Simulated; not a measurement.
# Al2F2Si8, a composed functional: a self-consistent calculation at fixed positions

Program: an electronic-structure code (development build), plane waves with its own PAW datasets. The cell is a known structure type with other elements put in, at an estimated volume. It was generated, and needn't be a real material.

## Input

Lengths are in Å, energies in eV and positions fractional. Keys for the starting density, mixing and convergence are left out.

```yaml
crystal:
  lattice:
    - [5.1573, 3.244283, 0.0]
    - [5.1573, -3.244283, 0.0]
    - [0.206372, 0.0, -5.160564]
  atoms:
    - { symbol: Al, position: [0.259, 0.259, 0.5142] }
    - { symbol: Al, position: [0.741, 0.741, 0.4858] }
    - { symbol: F, position: [0.7716, 0.2284, 0.0] }
    - { symbol: F, position: [0.2284, 0.7716, 0.0] }
    - { symbol: Si, position: [0.3953, 0.9055, 0.6988] }
    - { symbol: Si, position: [0.0945, 0.6047, 0.3012] }
    - { symbol: Si, position: [0.6047, 0.0945, 0.3012] }
    - { symbol: Si, position: [0.9055, 0.3953, 0.6988] }
    - { symbol: Si, position: [0.1141, 0.1141, 0.2209] }
    - { symbol: Si, position: [0.8859, 0.8859, 0.7791] }
    - { symbol: Si, position: [0.4023, 0.4023, 0.8025] }
    - { symbol: Si, position: [0.5977, 0.5977, 0.1975] }
kpoints:
  mp_grid: { grid: [4, 4, 4], shift: [0.5, 0.5, 0.0] }
magnetization:
  spin_polarized: false
scf:
  occupations: { method: fermi_dirac, width: 0.1334 }
  lower_state_search: "off"
hamiltonian:
  pseudopotentials: { kind: paw }
  xc:
    exchange: { pbe: { weight: 1.0, kappa: 0.792, mu: 0.2453 } }
    correlation: pbesol
basis:
  ecutwfc: 420
```

## Result

- Free energy: -7826.3453 eV per cell, -652.1954 eV per atom (its zero depends on the PAW datasets)
- Energy extrapolated to zero smearing: -7826.1808 eV per cell
- Valence electrons: 52
- k-points at the start of the run: 22
- Spin: not polarised

Electrons near each atom are the smooth valence density's integral over a sphere (radii in Å: Al 1.40, F 0.96, Si 1.40). The spheres may overlap, only waves up to 11 Å⁻¹ are summed, and the values aren't ionic charges.

| Atom | Electrons |
|---|---|
| Al 1 | 3.76 |
| Al 2 | 3.76 |
| F 3 | 6.75 |
| F 4 | 6.75 |
| Si 5 | 3.51 |
| Si 6 | 3.51 |
| Si 7 | 3.51 |
| Si 8 | 3.51 |
| Si 9 | 3.18 |
| Si 10 | 3.18 |
| Si 11 | 3.18 |
| Si 12 | 3.18 |

Long-wave Fourier components of the smooth valence density, as its integral over the cell times exp(-iG·r), in electrons:

| h k l | d, Å | Re | Im |
|---|---|---|---|
| 0 1 0 | 5.491 | 1.33 | 0.00 |
| 1 0 0 | 5.491 | 1.33 | 0.00 |
| 0 0 1 | 5.161 | 8.05 | 0.00 |
| 1 1 0 | 5.153 | 7.94 | 0.00 |
| 0 1 1 | 3.801 | 1.22 | 0.00 |
| 1 0 1 | 3.801 | 1.22 | 0.00 |
| 1 1 1 | 3.722 | 14.9 | 0.00 |
| 0 1 -1 | 3.721 | 1.15 | 0.00 |
| 1 0 -1 | 3.721 | 1.15 | 0.00 |
| 1 1 -1 | 3.576 | 14.6 | 0.00 |
| 1 -1 0 | 3.244 | -8.86 | 0.00 |
| 1 2 0 | 3.036 | 0.89 | 0.00 |
| 2 1 0 | 3.036 | 0.89 | 0.00 |
| 1 -1 1 | 2.747 | -8.71 | 0.00 |

This state isn't known to be the ground state.
